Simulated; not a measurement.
# Mn9Sr5, a composed functional: a self-consistent calculation at fixed positions

Program: an electronic-structure code (development build), plane waves with its own PAW datasets. The cell is a known structure type with other elements put in, at an estimated volume. It was generated, and needn't be a real material.

## Input

Lengths are in Å, energies in eV and positions fractional. Keys for the starting density, mixing and convergence are left out.

```yaml
crystal:
  lattice:
    - [5.815751, 0.0, 0.0]
    - [-2.907876, 5.036593, 0.0]
    - [-2.907876, 1.678864, 11.771264]
  atoms:
    - { symbol: Mn, position: [0.124, 0.876, 0.372] }
    - { symbol: Mn, position: [0.876, 0.124, 0.628] }
    - { symbol: Mn, position: [0.0, 0.0, 0.0] }
    - { symbol: Mn, position: [0.237, 0.763, 0.1974] }
    - { symbol: Mn, position: [0.237, 0.2766, 0.1974] }
    - { symbol: Mn, position: [0.7234, 0.763, 0.1974] }
    - { symbol: Mn, position: [0.763, 0.237, 0.8026] }
    - { symbol: Mn, position: [0.2766, 0.237, 0.8026] }
    - { symbol: Mn, position: [0.763, 0.7234, 0.8026] }
    - { symbol: Sr, position: [0.3169, 0.6831, 0.9507] }
    - { symbol: Sr, position: [0.6831, 0.3169, 0.0493] }
    - { symbol: Sr, position: [0.5, 0.5, 0.5] }
    - { symbol: Sr, position: [0.2165, 0.7835, 0.6495] }
    - { symbol: Sr, position: [0.7835, 0.2165, 0.3505] }
kpoints:
  mp_grid: { grid: [4, 4, 2], shift: [0.5, 0.5, 0.0] }
magnetization:
  spin_polarized: false
scf:
  occupations: { method: fermi_dirac, width: 0.0433 }
  lower_state_search: "off"
hamiltonian:
  pseudopotentials: { kind: paw }
  xc: { exchange: r2scan, correlation: pbe }
basis:
  ecutwfc: 500
```

## Result

- Free energy: -52879.2083 eV per cell, -3777.0863 eV per atom (its zero depends on the PAW datasets)
- Energy extrapolated to zero smearing: -52879.1178 eV per cell
- Valence electrons: 185
- k-points at the start of the run: 12
- Spin: not polarised

Electrons near each atom are the smooth valence density's integral over a sphere (radii in Å: Mn 1.40, Sr 1.40). The spheres may overlap, only waves up to 11 Å⁻¹ are summed, and the values aren't ionic charges.

| Atom | Electrons |
|---|---|
| Mn 1 | 14.11 |
| Mn 2 | 14.11 |
| Mn 3 | 14.06 |
| Mn 4 | 14.08 |
| Mn 5 | 14.08 |
| Mn 6 | 14.08 |
| Mn 7 | 14.08 |
| Mn 8 | 14.08 |
| Mn 9 | 14.08 |
| Sr 10 | 8.09 |
| Sr 11 | 8.09 |
| Sr 12 | 7.97 |
| Sr 13 | 8.05 |
| Sr 14 | 8.05 |

Long-wave Fourier components of the smooth valence density, as its integral over the cell times exp(-iG·r), in electrons:

| h k l | d, Å | Re | Im |
|---|---|---|---|
| 0 0 1 | 11.771 | 20.3 | 0.00 |
| 0 0 2 | 5.886 | -35.8 | 0.00 |
| 1 -1 -1 | 4.986 | 21.4 | 0.00 |
| 0 1 0 | 4.986 | 21.4 | 0.00 |
| 1 0 0 | 4.986 | 21.4 | 0.00 |
| 0 1 1 | 4.843 | 22.5 | 0.00 |
| 1 0 -1 | 4.843 | 22.5 | 0.00 |
| 1 -1 0 | 4.843 | 22.5 | 0.00 |
| 0 1 -1 | 4.375 | -22.5 | 0.00 |
| 1 0 1 | 4.375 | -22.5 | 0.00 |
| 1 -1 -2 | 4.375 | -22.4 | 0.00 |
| 1 0 -2 | 4.101 | 3.42 | 0.00 |
| 1 -1 1 | 4.101 | 3.41 | 0.00 |
| 0 1 2 | 4.101 | 3.42 | 0.00 |

This state isn't known to be the ground state.
